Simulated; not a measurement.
# Ba2F8Ni2, PBE: a self-consistent calculation at fixed positions

Program: an electronic-structure code (development build), plane waves with its own PAW datasets. The cell is a crystal's, with a point defect. It was generated, and needn't be a real material.

## Input

Lengths are in Å, energies in eV and positions fractional. Keys for the starting density, mixing and convergence are left out.

```yaml
crystal:
  lattice:
    - [4.172343, -5.6e-05, 2.9e-05]
    - [2.086269, -7.249943, -1.4e-05]
    - [-4.0e-05, -2.3e-05, -5.802873]
  atoms:
    - { symbol: Ba, position: [0.129043, 0.715008, 0.040738] }
    - { symbol: Ba, position: [0.894715, 0.284714, 0.525888] }
    - { symbol: F, position: [0.566942, 0.832602, 0.499444] }
    - { symbol: Ni, position: [0.46299, 0.165746, 0.989487] }
    - { symbol: F, position: [0.269998, 0.398679, 0.824847] }
    - { symbol: F, position: [0.684491, 0.619636, 0.296832] }
    - { symbol: F, position: [0.292204, 0.354381, 0.248982] }
    - { symbol: Ni, position: [0.651915, 0.660247, 0.761861] }
    - { symbol: F, position: [0.529409, 0.953956, 0.195919] }
    - { symbol: F, position: [0.454393, 0.056265, 0.679177] }
    - { symbol: F, position: [0.879121, 0.163773, 0.007274] }
    - { symbol: F, position: [0.089793, 0.844258, 0.502136] }
kpoints:
  mp_grid: { grid: [5, 3, 3], shift: [0.5, 0.5, 0.5] }
magnetization:
  spin_polarized: false
scf:
  occupations: { method: fermi_dirac }
  lower_state_search: "off"
hamiltonian:
  pseudopotentials: { kind: paw }
  xc: pbe
basis:
  ecutwfc: 420
```

## Result

- Free energy: -30044.6207 eV per cell, -2503.7184 eV per atom (its zero depends on the PAW datasets)
- Energy extrapolated to zero smearing: -30044.4725 eV per cell
- Valence electrons: 112
- k-points at the start of the run: 23
- Spin: not polarised

Electrons near each atom are the smooth valence density's integral over a sphere (radii in Å: Ba 1.40, F 0.96, Ni 1.38). The spheres may overlap, only waves up to 11 Å⁻¹ are summed, and the values aren't ionic charges.

| Atom | Electrons |
|---|---|
| Ba 1 | 7.42 |
| Ba 2 | 7.35 |
| F 3 | 6.54 |
| Ni 4 | 18.17 |
| F 5 | 6.70 |
| F 6 | 6.67 |
| F 7 | 6.70 |
| Ni 8 | 17.33 |
| F 9 | 6.65 |
| F 10 | 6.65 |
| F 11 | 6.74 |
| F 12 | 6.56 |

Long-wave Fourier components of the smooth valence density, as its integral over the cell times exp(-iG·r), in electrons:

| h k l | d, Å | Re | Im |
|---|---|---|---|
| 0 1 0 | 7.250 | 4.93 | 0.34 |
| 0 0 1 | 5.803 | 11.2 | 9.16 |
| 0 1 1 | 4.530 | -1.76 | -23.0 |
| 0 1 -1 | 4.530 | 6.37 | -14.4 |
| 1 1 0 | 4.010 | -25.4 | -2.02 |
| 1 0 0 | 4.010 | -28.2 | 4.74 |
| 0 2 0 | 3.625 | -19.6 | -15.7 |
| 1 1 -1 | 3.299 | -12.7 | 22.3 |
| 1 0 -1 | 3.299 | -4.30 | -0.09 |
| 1 1 1 | 3.299 | 2.69 | 15.5 |
| 1 0 1 | 3.299 | -14.6 | -11.9 |
| 1 2 0 | 3.158 | 18.9 | 11.2 |
| 1 -1 0 | 3.158 | 6.96 | -3.39 |
| 0 2 1 | 3.074 | 9.32 | -27.9 |

This state isn't known to be the ground state.
